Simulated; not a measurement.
# V3O6, a composed functional: a self-consistent calculation at fixed positions

Program: an electronic-structure code (development build), plane waves with its own PAW datasets. The cell is a known structure type with other elements put in, then strained and with its atoms displaced. It was generated, and needn't be a real material.

## Input

Lengths are in Å, energies in eV and positions fractional. Keys for the starting density, mixing and convergence are left out.

```yaml
crystal:
  lattice:
    - [-0.032106, 3.566132, -0.069626]
    - [4.775295, -1.825423, 0.059512]
    - [2.469948, 0.100044, -6.238914]
  atoms:
    - { symbol: V, position: [0.998036, 0.013799, 0.994356] }
    - { symbol: V, position: [0.816064, 0.616937, 0.650956] }
    - { symbol: V, position: [0.204729, 0.397167, 0.344982] }
    - { symbol: O, position: [0.672438, 0.282178, 0.89146] }
    - { symbol: O, position: [0.355217, 0.700829, 0.108212] }
    - { symbol: O, position: [0.960632, 0.919692, 0.728949] }
    - { symbol: O, position: [0.046838, 0.069953, 0.280664] }
    - { symbol: O, position: [0.704462, 0.381342, 0.430254] }
    - { symbol: O, position: [0.333477, 0.633212, 0.556774] }
kpoints:
  mp_grid: { grid: [3, 3, 2], shift: [0, 0, 0] }
magnetization:
  spin_polarized: false
scf:
  occupations: { method: fermi_dirac }
hamiltonian:
  pseudopotentials: { kind: paw }
  xc: { exchange: pbe, correlation: pbe, exx: { coeff: 0.131 } }
basis:
  ecutwfc: 420
```

## Result

The hybrid ran on the mesh above. Its free energy and density were then corrected to a 6×4×3 mesh, by adding the change that a PBE run showed between the two meshes.

- Free energy: -12143.2612 eV per cell, -1349.2512 eV per atom (its zero depends on the PAW datasets)
- Valence electrons: 75
- k-points at the start of the run: 10
- Spin: not polarised

Electrons near each atom are the smooth valence density's integral over a sphere (radii in Å: V 1.40, O 0.95). The spheres may overlap, only waves up to 11 Å⁻¹ are summed, and the values aren't ionic charges.

| Atom | Electrons |
|---|---|
| V 1 | 12.08 |
| V 2 | 13.65 |
| V 3 | 13.86 |
| O 4 | 5.67 |
| O 5 | 5.69 |
| O 6 | 5.73 |
| O 7 | 5.68 |
| O 8 | 5.76 |
| O 9 | 5.75 |

Long-wave Fourier components of the smooth valence density, as its integral over the cell times exp(-iG·r), in electrons:

| h k l | d, Å | Re | Im |
|---|---|---|---|
| 0 0 1 | 6.248 | -5.07 | -0.14 |
| 0 1 1 | 4.462 | 10.5 | -0.29 |
| 0 1 0 | 4.433 | -6.09 | 0.29 |
| 1 -1 0 | 3.342 | 13.8 | 1.39 |
| 1 0 0 | 3.272 | 14.7 | 0.45 |
| 0 1 2 | 3.150 | 24.9 | 0.25 |
| 1 0 1 | 3.125 | -13.6 | 1.70 |
| 0 0 2 | 3.124 | 2.16 | 1.51 |
| 0 1 -1 | 3.119 | 28.2 | -2.90 |
| 1 -1 -1 | 3.079 | -13.3 | 1.70 |
| 1 -1 1 | 2.831 | 16.7 | 1.01 |
| 1 0 -1 | 2.715 | 18.2 | -0.94 |
| 1 0 2 | 2.480 | -2.97 | 1.64 |
| 1 -1 -2 | 2.406 | -2.33 | 1.71 |

This state isn't known to be the ground state.
